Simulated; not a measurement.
# K2F8Br2, revPBE: a self-consistent calculation at fixed positions

Program: an electronic-structure code (development build), plane waves with its own PAW datasets. The cell is strained, with displaced atoms. It was generated, and needn't be a real material.

## Input

Lengths are in Å, energies in eV and positions fractional. Keys for the starting density, mixing and convergence are left out.

```yaml
crystal:
  lattice:
    - [0.059164, 6.320068, 0.036614]
    - [6.202289, 0.059164, -0.00652]
    - [3.136591, 3.156681, -5.729515]
  atoms:
    - { symbol: K, position: [0.258119, 0.252929, 0.477464] }
    - { symbol: K, position: [0.761912, 0.734085, 0.505406] }
    - { symbol: F, position: [0.783119, 0.273493, 0.734432] }
    - { symbol: F, position: [0.272662, 0.474413, 0.765543] }
    - { symbol: F, position: [0.470145, 0.973697, 0.742539] }
    - { symbol: F, position: [0.951783, 0.779112, 0.746696] }
    - { symbol: F, position: [0.737577, 0.531182, 0.246333] }
    - { symbol: F, position: [0.231604, 0.733915, 0.238785] }
    - { symbol: F, position: [0.037113, 0.234616, 0.23538] }
    - { symbol: F, position: [0.523258, 0.028651, 0.251304] }
    - { symbol: Br, position: [0.489785, 0.001577, 0.007067] }
    - { symbol: Br, position: [0.011857, 0.496085, 0.017412] }
kpoints:
  mp_grid: { grid: [3, 4, 3], shift: [0.5, 0.0, 0.5] }
magnetization:
  spin_polarized: false
scf:
  occupations: { method: cold, width: 0.0708 }
  lower_state_search: "off"
hamiltonian:
  pseudopotentials: { kind: paw }
  xc: revpbe
basis:
  ecutwfc: 420
```

## Result

- Free energy: -15133.2116 eV per cell, -1261.1010 eV per atom (its zero depends on the PAW datasets)
- Energy extrapolated to zero smearing: -15133.2116 eV per cell
- Valence electrons: 88
- k-points at the start of the run: 19
- Spin: not polarised

Electrons near each atom are the smooth valence density's integral over a sphere (radii in Å: K 1.40, F 0.96, Br 1.40). The spheres may overlap, only waves up to 11 Å⁻¹ are summed, and the values aren't ionic charges.

| Atom | Electrons |
|---|---|
| K 1 | 7.83 |
| K 2 | 7.84 |
| F 3 | 6.63 |
| F 4 | 6.67 |
| F 5 | 6.62 |
| F 6 | 6.63 |
| F 7 | 6.68 |
| F 8 | 6.68 |
| F 9 | 6.74 |
| F 10 | 6.65 |
| Br 11 | 6.25 |
| Br 12 | 6.68 |

Long-wave Fourier components of the smooth valence density, as its integral over the cell times exp(-iG·r), in electrons:

| h k l | d, Å | Re | Im |
|---|---|---|---|
| 0 0 1 | 5.744 | -3.66 | -1.29 |
| 1 0 0 | 5.564 | 0.57 | -0.45 |
| 1 0 1 | 5.510 | -2.07 | -2.42 |
| 0 1 1 | 5.462 | -1.40 | 0.66 |
| 0 1 0 | 5.452 | -0.62 | -0.01 |
| 1 1 1 | 4.468 | -12.5 | 1.73 |
| 1 -1 0 | 4.385 | -11.9 | -1.11 |
| 1 1 0 | 3.538 | -20.3 | -0.57 |
| 1 1 2 | 3.516 | -18.2 | -0.55 |
| 1 -1 -1 | 3.502 | -16.0 | 1.40 |
| 1 -1 1 | 3.469 | -17.8 | 3.13 |
| 1 0 -1 | 3.292 | 2.42 | -2.01 |
| 0 1 2 | 3.262 | 0.23 | -0.99 |
| 1 0 2 | 3.258 | 3.04 | -2.18 |

This state isn't known to be the ground state.
